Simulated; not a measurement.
# Sb6Yb8, PBE: a self-consistent calculation at fixed positions

Program: an electronic-structure code (development build), plane waves with its own PAW datasets. The cell is strained, with displaced atoms. It was generated, and needn't be a real material.

## Input

Lengths are in Å, energies in eV and positions fractional. Keys for the starting density, mixing and convergence are left out.

```yaml
crystal:
  lattice:
    - [-4.67053, 4.668657, 4.670168]
    - [4.668233, -4.669009, 4.668223]
    - [4.671189, 4.669669, -4.67052]
  atoms:
    - { symbol: Sb, position: [0.225894, 0.616673, 0.353835] }
    - { symbol: Sb, position: [0.383091, 0.229287, 0.615283] }
    - { symbol: Sb, position: [0.741093, 0.866647, 0.101497] }
    - { symbol: Sb, position: [0.162867, 0.725299, 0.861727] }
    - { symbol: Sb, position: [0.60816, 0.310218, 0.20438] }
    - { symbol: Sb, position: [0.882046, 0.130757, 0.750045] }
    - { symbol: Yb, position: [0.151983, 0.146685, 0.114101] }
    - { symbol: Yb, position: [0.877123, 0.527638, 0.020697] }
    - { symbol: Yb, position: [0.510738, 0.038021, 0.355796] }
    - { symbol: Yb, position: [0.001393, 0.870073, 0.518593] }
    - { symbol: Yb, position: [0.379757, 0.526043, 0.023567] }
    - { symbol: Yb, position: [0.653408, 0.629159, 0.647556] }
    - { symbol: Yb, position: [0.959161, 0.317768, 0.449366] }
    - { symbol: Yb, position: [0.516972, 0.021519, 0.868655] }
kpoints:
  mp_grid: { grid: [3, 3, 3], shift: [0.0, 0.0, 0.0] }
magnetization:
  spin_polarized: false
scf:
  occupations: { method: fermi_dirac }
  lower_state_search: "off"
hamiltonian:
  pseudopotentials: { kind: paw }
  xc: pbe
basis:
  ecutwfc: 420
```

## Result

- Free energy: -149279.1678 eV per cell, -10662.7977 eV per atom (its zero depends on the PAW datasets)
- Energy extrapolated to zero smearing: -149278.7515 eV per cell
- Valence electrons: 282
- k-points at the start of the run: 14
- Spin: not polarised

Electrons near each atom are the smooth valence density's integral over a sphere (radii in Å: Sb 1.40, Yb 1.40). The spheres may overlap, only waves up to 11 Å⁻¹ are summed, and the values aren't ionic charges.

| Atom | Electrons |
|---|---|
| Sb 1 | 13.24 |
| Sb 2 | 13.27 |
| Sb 3 | 13.29 |
| Sb 4 | 13.24 |
| Sb 5 | 13.46 |
| Sb 6 | 13.26 |
| Yb 7 | 22.00 |
| Yb 8 | 22.04 |
| Yb 9 | 22.10 |
| Yb 10 | 22.01 |
| Yb 11 | 22.02 |
| Yb 12 | 21.96 |
| Yb 13 | 22.06 |
| Yb 14 | 22.18 |

Long-wave Fourier components of the smooth valence density, as its integral over the cell times exp(-iG·r), in electrons:

| h k l | d, Å | Re | Im |
|---|---|---|---|
| 1 0 -1 | 6.605 | -5.13 | -4.42 |
| 0 0 1 | 6.604 | 10.5 | -7.29 |
| 0 1 -1 | 6.604 | 4.28 | 1.41 |
| 1 -1 0 | 6.603 | -8.00 | -5.35 |
| 1 0 0 | 6.603 | -2.85 | 6.64 |
| 0 1 0 | 6.602 | 6.75 | -9.69 |
| 1 -1 -1 | 4.670 | -4.86 | -4.78 |
| 1 1 -1 | 4.669 | -14.5 | -5.08 |
| 1 -1 1 | 4.669 | 4.57 | 16.6 |
| 1 0 -2 | 3.813 | 20.1 | 0.82 |
| 1 1 -2 | 3.813 | 20.8 | 1.49 |
| 2 -1 -1 | 3.813 | 33.3 | -15.7 |
| 0 1 -2 | 3.813 | -23.3 | -9.66 |
| 2 0 -1 | 3.813 | -25.2 | 3.57 |

This state isn't known to be the ground state.
